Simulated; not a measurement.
# Rb2PtCl5Br, r2SCAN: a self-consistent calculation at fixed positions

Program: an electronic-structure code (development build), plane waves with its own PAW datasets. The cell is a crystal's, with a point defect. It was generated, and needn't be a real material.

## Input

Lengths are in Å, energies in eV and positions fractional. Keys for the starting density, mixing and convergence are left out.

```yaml
crystal:
  lattice:
    - [-0.052676, 4.982248, 5.047008]
    - [4.936975, -0.053286, 5.047618]
    - [4.897089, 4.942972, -0.0134]
  atoms:
    - { symbol: Rb, position: [0.199893, 0.239187, 0.261437] }
    - { symbol: Rb, position: [0.763505, 0.717604, 0.775531] }
    - { symbol: Pt, position: [0.000366, 0.983399, 0.991494] }
    - { symbol: Cl, position: [0.814847, 0.259356, 0.208108] }
    - { symbol: Cl, position: [0.220268, 0.728101, 0.232491] }
    - { symbol: Cl, position: [0.250494, 0.743156, 0.72324] }
    - { symbol: Br, position: [0.724224, 0.272435, 0.747189] }
    - { symbol: Cl, position: [0.221033, 0.244925, 0.77018] }
    - { symbol: Cl, position: [0.765795, 0.756917, 0.287432] }
kpoints:
  mp_grid: { grid: [3, 3, 3], shift: [0.5, 0.5, 0.0] }
magnetization:
  spin_polarized: false
scf:
  occupations: { method: gaussian, width: 0.2627 }
  lower_state_search: "off"
hamiltonian:
  pseudopotentials: { kind: paw }
  xc: r2scan
total_charge: 2
basis:
  ecutwfc: 500
```

## Result

- Free energy: -27320.1364 eV per cell, -3035.5707 eV per atom (its zero depends on the PAW datasets)
- Energy extrapolated to zero smearing: -27319.9210 eV per cell
- Valence electrons: 76
- k-points at the start of the run: 14
- Spin: not polarised

Electrons near each atom are the smooth valence density's integral over a sphere (radii in Å: Rb 1.40, Pt 1.40, Cl 1.28, Br 1.40). The spheres may overlap, only waves up to 11 Å⁻¹ are summed, and the values aren't ionic charges.

| Atom | Electrons |
|---|---|
| Rb 1 | 7.45 |
| Rb 2 | 7.43 |
| Pt 3 | 16.69 |
| Cl 4 | 6.03 |
| Cl 5 | 6.08 |
| Cl 6 | 5.99 |
| Br 7 | 5.81 |
| Cl 8 | 6.01 |
| Cl 9 | 6.05 |

Long-wave Fourier components of the smooth valence density, as its integral over the cell times exp(-iG·r), in electrons:

| h k l | d, Å | Re | Im |
|---|---|---|---|
| 0 1 0 | 5.804 | 12.6 | 1.79 |
| 1 0 0 | 5.803 | 22.2 | -0.46 |
| 0 0 1 | 5.741 | 16.3 | 0.64 |
| 1 1 1 | 5.721 | 15.1 | 1.79 |
| 1 1 0 | 5.054 | 11.6 | -2.50 |
| 1 0 1 | 4.989 | 12.9 | -3.05 |
| 0 1 1 | 4.943 | 11.3 | -1.47 |
| 0 1 -1 | 3.555 | 13.8 | 0.26 |
| 2 1 1 | 3.545 | 13.8 | 0.30 |
| 1 -1 0 | 3.544 | 14.2 | -0.76 |
| 1 0 -1 | 3.538 | 13.9 | 3.88 |
| 1 2 1 | 3.529 | 12.2 | 8.91 |
| 1 1 2 | 3.479 | 13.8 | -3.91 |
| 1 2 0 | 3.043 | 4.65 | 2.70 |

This state isn't known to be the ground state.
